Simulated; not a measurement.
# PtAl3In, PBE: a self-consistent calculation at fixed positions

Program: an electronic-structure code (development build), plane waves with its own PAW datasets. The cell is a known structure type with other elements put in, at an estimated volume. It was generated, and needn't be a real material.

## Input

Lengths are in Å, energies in eV and positions fractional. Keys for the starting density, mixing and convergence are left out.

```yaml
crystal:
  lattice:
    - [4.290463, 0.0, 0.0]
    - [0.0, 4.290463, 0.0]
    - [0.0, 0.0, 4.290463]
  atoms:
    - { symbol: Pt, position: [0.5, 0.5, 0.5] }
    - { symbol: Al, position: [0.5, 0.5, 0.0] }
    - { symbol: Al, position: [0.0, 0.5, 0.5] }
    - { symbol: Al, position: [0.5, 0.0, 0.5] }
    - { symbol: In, position: [0.0, 0.0, 0.0] }
kpoints:
  mp_grid: { grid: [4, 4, 4], shift: [0.5, 0.5, 0.5] }
magnetization:
  spin_polarized: false
scf:
  occupations: { method: methfessel_paxton, width: 0.1962 }
  lower_state_search: "off"
hamiltonian:
  pseudopotentials: { kind: paw }
  xc: pbe
basis:
  ecutwfc: 420
```

## Result

- Free energy: -19729.8296 eV per cell, -3945.9659 eV per atom (its zero depends on the PAW datasets)
- Energy extrapolated to zero smearing: -19729.8268 eV per cell
- Valence electrons: 40
- k-points at the start of the run: 4
- Spin: not polarised

Electrons near each atom are the smooth valence density's integral over a sphere (radii in Å: Pt 1.40, Al 1.40, In 1.40). The spheres may overlap, only waves up to 11 Å⁻¹ are summed, and the values aren't ionic charges.

| Atom | Electrons |
|---|---|
| Pt 1 | 18.30 |
| Al 2 | 3.10 |
| Al 3 | 3.10 |
| Al 4 | 3.10 |
| In 5 | 11.61 |

Long-wave Fourier components of the smooth valence density, as its integral over the cell times exp(-iG·r), in electrons:

| h k l | d, Å | Re | Im |
|---|---|---|---|
| 0 0 1 | 4.290 | -5.62 | 0.00 |
| 0 1 0 | 4.290 | -5.62 | 0.00 |
| 1 0 0 | 4.290 | -5.62 | 0.00 |
| 0 1 1 | 3.034 | 18.2 | 0.00 |
| 0 1 -1 | 3.034 | 18.2 | 0.00 |
| 1 0 1 | 3.034 | 18.2 | 0.00 |
| 1 0 -1 | 3.034 | 18.2 | 0.00 |
| 1 1 0 | 3.034 | 18.2 | 0.00 |
| 1 -1 0 | 3.034 | 18.2 | 0.00 |
| 1 1 1 | 2.477 | -2.23 | 0.00 |
| 1 1 -1 | 2.477 | -2.23 | 0.00 |
| 1 -1 1 | 2.477 | -2.23 | 0.00 |
| 1 -1 -1 | 2.477 | -2.23 | 0.00 |
| 0 0 2 | 2.145 | 12.0 | 0.00 |

This state isn't known to be the ground state.
